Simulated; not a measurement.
# Ni2B6Be2, r2SCAN: a self-consistent calculation at fixed positions

Program: an electronic-structure code (development build), plane waves with its own PAW datasets. The cell is a known structure type with other elements put in, at an estimated volume. It was generated, and needn't be a real material.

## Input

Lengths are in Å, energies in eV and positions fractional. Keys for the starting density, mixing and convergence are left out.

```yaml
crystal:
  lattice:
    - [2.931929, 0.0, 0.0]
    - [1.465964, -8.463051, 0.0]
    - [0.0, 0.0, -2.874062]
  atoms:
    - { symbol: Ni, position: [0.205, 0.59, 0.75] }
    - { symbol: Ni, position: [0.795, 0.41, 0.25] }
    - { symbol: B, position: [0.653, 0.694, 0.75] }
    - { symbol: B, position: [0.347, 0.306, 0.25] }
    - { symbol: Be, position: [0.928, 0.144, 0.75] }
    - { symbol: Be, position: [0.072, 0.856, 0.25] }
    - { symbol: B, position: [0.326, 0.348, 0.75] }
    - { symbol: B, position: [0.674, 0.652, 0.25] }
    - { symbol: B, position: [0.525, 0.95, 0.75] }
    - { symbol: B, position: [0.475, 0.05, 0.25] }
kpoints:
  mp_grid: { grid: [6, 2, 6], shift: [0.5, 0.5, 0.0] }
magnetization:
  spin_polarized: false
scf:
  occupations: { method: gaussian, width: 0.0763 }
  lower_state_search: "off"
hamiltonian:
  pseudopotentials: { kind: paw }
  xc: r2scan
basis:
  ecutwfc: 500
```

## Result

- Free energy: -12809.7573 eV per cell, -1280.9757 eV per atom (its zero depends on the PAW datasets)
- Energy extrapolated to zero smearing: -12809.7517 eV per cell
- Valence electrons: 58
- k-points at the start of the run: 24
- Spin: not polarised

Electrons near each atom are the smooth valence density's integral over a sphere (radii in Å: Ni 1.38, B 1.15, Be 1.31). The spheres may overlap, only waves up to 11 Å⁻¹ are summed, and the values aren't ionic charges.

| Atom | Electrons |
|---|---|
| Ni 1 | 19.30 |
| Ni 2 | 19.30 |
| B 3 | 4.64 |
| B 4 | 4.64 |
| Be 5 | 2.04 |
| Be 6 | 2.04 |
| B 7 | 4.00 |
| B 8 | 4.00 |
| B 9 | 3.30 |
| B 10 | 3.30 |

Long-wave Fourier components of the smooth valence density, as its integral over the cell times exp(-iG·r), in electrons:

| h k l | d, Å | Re | Im |
|---|---|---|---|
| 0 1 0 | 8.463 | -26.9 | 0.00 |
| 0 2 0 | 4.231 | 11.5 | 0.00 |
| 1 1 0 | 2.889 | 2.68 | 0.00 |
| 1 0 0 | 2.889 | 2.68 | 0.00 |
| 0 3 0 | 2.821 | 9.33 | 0.00 |
| 0 1 1 | 2.721 | -14.4 | 0.00 |
| 0 1 -1 | 2.721 | 14.4 | 0.00 |
| 1 2 0 | 2.602 | -16.2 | 0.00 |
| 1 -1 0 | 2.602 | -16.2 | 0.00 |
| 0 2 1 | 2.377 | 20.5 | 0.00 |
| 0 2 -1 | 2.377 | -20.5 | 0.00 |
| 1 3 0 | 2.216 | 20.0 | 0.00 |
| 1 -2 0 | 2.216 | 20.0 | 0.00 |
| 0 4 0 | 2.116 | -14.6 | 0.00 |

This state isn't known to be the ground state.
